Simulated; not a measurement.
# NBr2O5H4KTa, a composed functional: a self-consistent calculation at fixed positions

Program: an electronic-structure code (development build), plane waves with its own PAW datasets. The cell is a stack of two films. It was generated, and needn't be a real material.

## Input

Lengths are in Å, energies in eV and positions fractional. Keys for the starting density, mixing and convergence are left out.

```yaml
crystal:
  lattice:
    - [5.602993, -0.003576, 0.073404]
    - [0.182894, 3.655054, -0.064423]
    - [0.118392, -0.159835, 8.953156]
  atoms:
    - { symbol: "N", position: [0.876306, 0.282813, 0.531276] }
    - { symbol: Br, position: [0.222889, 0.620842, 0.077061] }
    - { symbol: Br, position: [0.644229, 0.814154, 0.3816] }
    - { symbol: O, position: [0.724109, 0.12212, 0.081125] }
    - { symbol: O, position: [0.114396, 0.228098, 0.382323] }
    - { symbol: H, position: [0.706632, 0.01652, 0.170151] }
    - { symbol: H, position: [0.579235, 0.277229, 0.070249] }
    - { symbol: H, position: [0.157993, 0.357196, 0.282357] }
    - { symbol: H, position: [0.289791, 0.097756, 0.391301] }
    - { symbol: K, position: [0.324487, 0.633132, 0.725037] }
    - { symbol: O, position: [0.808028, 0.646768, 0.70611] }
    - { symbol: O, position: [0.550918, 0.136836, 0.892451] }
    - { symbol: O, position: [0.072511, 0.127618, 0.880924] }
    - { symbol: Ta, position: [0.807388, 0.188103, 0.726182] }
kpoints:
  mp_grid: { grid: [3, 5, 2], shift: [0.5, 0.5, 0.5] }
magnetization:
  spin_polarized: false
scf:
  occupations: { method: fermi_dirac }
  lower_state_search: "off"
hamiltonian:
  pseudopotentials: { kind: paw }
  xc: { exchange: { pbe: 0.49, rpbe: 0.51 }, correlation: pbe }
basis:
  ecutwfc: 420
```

## Result

- Free energy: -20332.5186 eV per cell, -1452.3228 eV per atom (its zero depends on the PAW datasets)
- Energy extrapolated to zero smearing: -20332.3760 eV per cell
- Valence electrons: 75
- k-points at the start of the run: 15
- Spin: not polarised

Electrons near each atom are the smooth valence density's integral over a sphere (radii in Å: N 1.02, Br 1.40, O 0.95, H 0.66, K 1.40, Ta 1.40). The spheres may overlap, only waves up to 11 Å⁻¹ are summed, and the values aren't ionic charges.

| Atom | Electrons |
|---|---|
| N 1 | 4.69 |
| Br 2 | 5.88 |
| Br 3 | 5.96 |
| O 4 | 6.00 |
| O 5 | 5.79 |
| H 6 | 1.26 |
| H 7 | 1.05 |
| H 8 | 0.85 |
| H 9 | 0.82 |
| K 10 | 7.94 |
| O 11 | 5.99 |
| O 12 | 5.50 |
| O 13 | 5.46 |
| Ta 14 | 12.66 |

Long-wave Fourier components of the smooth valence density, as its integral over the cell times exp(-iG·r), in electrons:

| h k l | d, Å | Re | Im |
|---|---|---|---|
| 0 0 1 | 8.946 | 1.78 | 17.2 |
| 1 0 0 | 5.595 | 5.40 | 11.2 |
| 1 0 1 | 4.804 | -12.6 | -1.34 |
| 1 0 -1 | 4.685 | 1.88 | -5.86 |
| 0 0 2 | 4.473 | -8.23 | 2.85 |
| 0 1 0 | 3.653 | 5.48 | -13.6 |
| 1 0 2 | 3.543 | 7.17 | -2.71 |
| 1 0 -2 | 3.447 | -7.98 | -2.32 |
| 0 1 -1 | 3.426 | 3.93 | -0.44 |
| 0 1 1 | 3.340 | 7.52 | -4.32 |
| 1 1 0 | 3.131 | 7.20 | -0.45 |
| 1 -1 0 | 2.991 | -7.73 | 16.1 |
| 0 0 3 | 2.982 | 5.79 | -17.6 |
| 1 1 -1 | 2.970 | 4.31 | 2.76 |

This state isn't known to be the ground state.
